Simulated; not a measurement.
# SbY, r2SCAN with spin-orbit coupling: a self-consistent calculation at fixed positions

Program: an electronic-structure code (development build), plane waves with its own PAW datasets. The cell matches entry 1539216 of the Crystallography Open Database, at 1.025 times its volume per atom.

## Input

Lengths are in Å, energies in eV and positions fractional. Keys for the starting density, mixing and convergence are left out.

```yaml
crystal:
  lattice:
    - [0.0, 3.107323, 3.107323]
    - [3.107323, 0.0, 3.107323]
    - [3.107323, 3.107323, 0.0]
  atoms:
    - { symbol: Sb, position: [0.0, 0.0, 0.0] }
    - { symbol: "Y", position: [0.5, 0.5, 0.5] }
kpoints:
  mp_grid: { grid: [5, 5, 5], shift: [0.0, 0.0, 0.0] }
magnetization:
  noncollinear: true
  spin_orbit: true
scf:
  occupations: { method: fermi_dirac }
hamiltonian:
  pseudopotentials: { kind: paw_fr }
  xc: r2scan
basis:
  ecutwfc: 500
```

## Result

- Free energy: -10346.1882 eV per cell, -5173.0941 eV per atom (its zero depends on the PAW datasets)
- Energy extrapolated to zero smearing: -10346.1825 eV per cell
- Valence electrons: 26
- k-points at the start of the run: 10
- Spin: spinor wavefunctions, with every site's spin moment under 0.01 μB

Electrons near each atom are the smooth valence density's integral over a sphere (radii in Å: Sb 1.40, Y 1.40). The spheres may overlap, only waves up to 11 Å⁻¹ are summed, and the values aren't ionic charges.

| Atom | Electrons |
|---|---|
| Sb 1 | 13.35 |
| Y 2 | 8.77 |

Long-wave Fourier components of the smooth valence density, as its integral over the cell times exp(-iG·r), in electrons:

| h k l | d, Å | Re | Im |
|---|---|---|---|
| 0 0 1 | 3.588 | 4.04 | 0.00 |
| 0 1 0 | 3.588 | 4.04 | 0.00 |
| 1 0 0 | 3.588 | 4.04 | 0.00 |
| 1 1 1 | 3.588 | 4.04 | 0.00 |
| 0 1 1 | 3.107 | 14.6 | 0.00 |
| 1 0 1 | 3.107 | 14.6 | 0.00 |
| 1 1 0 | 3.107 | 14.6 | 0.00 |
| 0 1 -1 | 2.197 | 9.87 | 0.00 |
| 1 0 -1 | 2.197 | 9.87 | 0.00 |
| 1 1 2 | 2.197 | 9.87 | 0.00 |
| 1 2 1 | 2.197 | 9.87 | 0.00 |
| 1 -1 0 | 2.197 | 9.87 | 0.00 |
| 2 1 1 | 2.197 | 9.87 | 0.00 |
| 0 1 2 | 1.874 | 2.80 | 0.00 |

This state isn't known to be the ground state.
